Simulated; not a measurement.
# O6Cl2Co2Sr4, PBE: a self-consistent calculation at fixed positions

Program: an electronic-structure code (development build), plane waves with its own PAW datasets. The cell is disordered. It was generated, and needn't be a real material.

## Input

Lengths are in Å, energies in eV and positions fractional. Keys for the starting density, mixing and convergence are left out.

```yaml
crystal:
  lattice:
    - [7.026459, 1.347393, -0.712939]
    - [0.713505, 5.591306, 0.389297]
    - [-0.457406, 0.556018, 5.66938]
  atoms:
    - { symbol: O, position: [0.422885, 0.785168, 0.9076] }
    - { symbol: O, position: [0.748165, 0.392846, 0.654553] }
    - { symbol: O, position: [0.512957, 0.470697, 0.43098] }
    - { symbol: O, position: [0.369375, 0.60775, 0.143228] }
    - { symbol: Cl, position: [0.264661, 0.400077, 0.386733] }
    - { symbol: Cl, position: [0.252096, 0.377729, 0.015779] }
    - { symbol: Co, position: [0.860278, 0.170472, 0.4188] }
    - { symbol: Co, position: [0.939309, 0.419915, 0.081372] }
    - { symbol: Sr, position: [0.47862, 0.926933, 0.324467] }
    - { symbol: Sr, position: [0.017877, 0.89466, 0.072573] }
    - { symbol: O, position: [0.683928, 0.5311, 0.218645] }
    - { symbol: O, position: [0.554404, 0.325637, 0.176848] }
    - { symbol: Sr, position: [0.974794, 0.635152, 0.603827] }
    - { symbol: Sr, position: [0.544264, 0.151342, 0.801768] }
kpoints:
  mp_grid: { grid: [3, 4, 3], shift: [0.0, 0.5, 0.0] }
magnetization:
  spin_polarized: false
scf:
  occupations: { method: fermi_dirac }
  lower_state_search: "off"
hamiltonian:
  pseudopotentials: { kind: paw }
  xc: pbe
basis:
  ecutwfc: 420
```

## Result

- Free energy: -29971.2432 eV per cell, -2140.8031 eV per atom (its zero depends on the PAW datasets)
- Energy extrapolated to zero smearing: -29971.0343 eV per cell
- Valence electrons: 124
- k-points at the start of the run: 18
- Spin: not polarised

Electrons near each atom are the smooth valence density's integral over a sphere (radii in Å: O 0.95, Cl 1.28, Co 1.39, Sr 1.40). The spheres may overlap, only waves up to 11 Å⁻¹ are summed, and the values aren't ionic charges.

| Atom | Electrons |
|---|---|
| O 1 | 5.46 |
| O 2 | 5.52 |
| O 3 | 5.61 |
| O 4 | 5.66 |
| Cl 5 | 6.71 |
| Cl 6 | 6.77 |
| Co 7 | 16.58 |
| Co 8 | 16.62 |
| Sr 9 | 8.22 |
| Sr 10 | 8.20 |
| O 11 | 5.53 |
| O 12 | 5.61 |
| Sr 13 | 8.25 |
| Sr 14 | 8.23 |

Long-wave Fourier components of the smooth valence density, as its integral over the cell times exp(-iG·r), in electrons:

| h k l | d, Å | Re | Im |
|---|---|---|---|
| 1 0 0 | 6.690 | 2.40 | 14.0 |
| 0 0 1 | 5.511 | 4.56 | -26.7 |
| 0 1 0 | 5.260 | -23.1 | -20.0 |
| 1 1 0 | 5.034 | 11.5 | -4.69 |
| 1 0 -1 | 4.797 | 0.39 | -11.8 |
| 0 1 1 | 4.294 | -14.3 | 16.2 |
| 1 0 1 | 3.861 | 3.20 | -13.7 |
| 1 1 1 | 3.797 | -19.6 | -14.9 |
| 1 1 -1 | 3.642 | -4.10 | 4.27 |
| 1 -1 0 | 3.592 | -19.2 | 4.92 |
| 1 -1 -1 | 3.455 | -15.4 | 1.14 |
| 0 1 -1 | 3.452 | -1.32 | -0.75 |
| 2 1 0 | 3.381 | 9.90 | 7.08 |
| 2 0 0 | 3.345 | 21.6 | 23.4 |

This state isn't known to be the ground state.
